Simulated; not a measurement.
# Ag3Rb3Ge3, PBE: a self-consistent calculation at fixed positions

Program: an electronic-structure code (development build), plane waves with its own PAW datasets. The cell is a known structure type with other elements put in, at an estimated volume. It was generated, and needn't be a real material.

## Input

Lengths are in Å, energies in eV and positions fractional. Keys for the starting density, mixing and convergence are left out.

```yaml
crystal:
  lattice:
    - [3.904873, 6.763432, 0.0]
    - [-3.904873, 6.763432, 0.0]
    - [0.0, 0.0, 4.617125]
  atoms:
    - { symbol: Ag, position: [0.3333, 0.3334, 0.5] }
    - { symbol: Ag, position: [0.6667, 0.6666, 0.5] }
    - { symbol: Ag, position: [0.0, 0.0, 0.0] }
    - { symbol: Rb, position: [0.5845, 0.4155, 0.0] }
    - { symbol: Rb, position: [0.4155, 0.0, 0.0] }
    - { symbol: Rb, position: [0.0, 0.5845, 0.0] }
    - { symbol: Ge, position: [0.2471, 0.7529, 0.5] }
    - { symbol: Ge, position: [0.7529, 0.0, 0.5] }
    - { symbol: Ge, position: [0.0, 0.2471, 0.5] }
kpoints:
  mp_grid: { grid: [3, 3, 4], shift: [0.0, 0.0, 0.0] }
magnetization:
  spin_polarized: false
scf:
  occupations: { method: gaussian, width: 0.0314 }
  lower_state_search: "off"
hamiltonian:
  pseudopotentials: { kind: paw }
  xc: pbe
basis:
  ecutwfc: 420
```

## Result

- Free energy: -45456.3805 eV per cell, -5050.7089 eV per atom (its zero depends on the PAW datasets)
- Energy extrapolated to zero smearing: -45456.3801 eV per cell
- Valence electrons: 126
- k-points at the start of the run: 12
- Spin: not polarised

Electrons near each atom are the smooth valence density's integral over a sphere (radii in Å: Ag 1.40, Rb 1.40, Ge 1.40). The spheres may overlap, only waves up to 11 Å⁻¹ are summed, and the values aren't ionic charges.

| Atom | Electrons |
|---|---|
| Ag 1 | 18.03 |
| Ag 2 | 18.03 |
| Ag 3 | 17.93 |
| Rb 4 | 7.51 |
| Rb 5 | 7.51 |
| Rb 6 | 7.51 |
| Ge 7 | 12.52 |
| Ge 8 | 12.52 |
| Ge 9 | 12.52 |

Long-wave Fourier components of the smooth valence density, as its integral over the cell times exp(-iG·r), in electrons:

| h k l | d, Å | Re | Im |
|---|---|---|---|
| 0 1 0 | 6.763 | 7.90 | 0.00 |
| 1 1 0 | 6.763 | 7.92 | 0.00 |
| 1 0 0 | 6.763 | 7.92 | 0.00 |
| 0 0 1 | 4.617 | -32.5 | 0.00 |
| 1 2 0 | 3.905 | 26.9 | 11.2 |
| 1 -1 0 | 3.905 | 26.9 | 11.2 |
| 2 1 0 | 3.905 | 26.9 | -11.2 |
| 0 1 1 | 3.813 | 14.1 | 0.00 |
| 0 1 -1 | 3.813 | 14.1 | 0.00 |
| 1 0 1 | 3.813 | 14.1 | 0.00 |
| 1 0 -1 | 3.813 | 14.1 | 0.00 |
| 1 1 1 | 3.813 | 14.1 | 0.00 |
| 1 1 -1 | 3.813 | 14.1 | 0.00 |
| 0 2 0 | 3.382 | -0.82 | 0.00 |

This state isn't known to be the ground state.
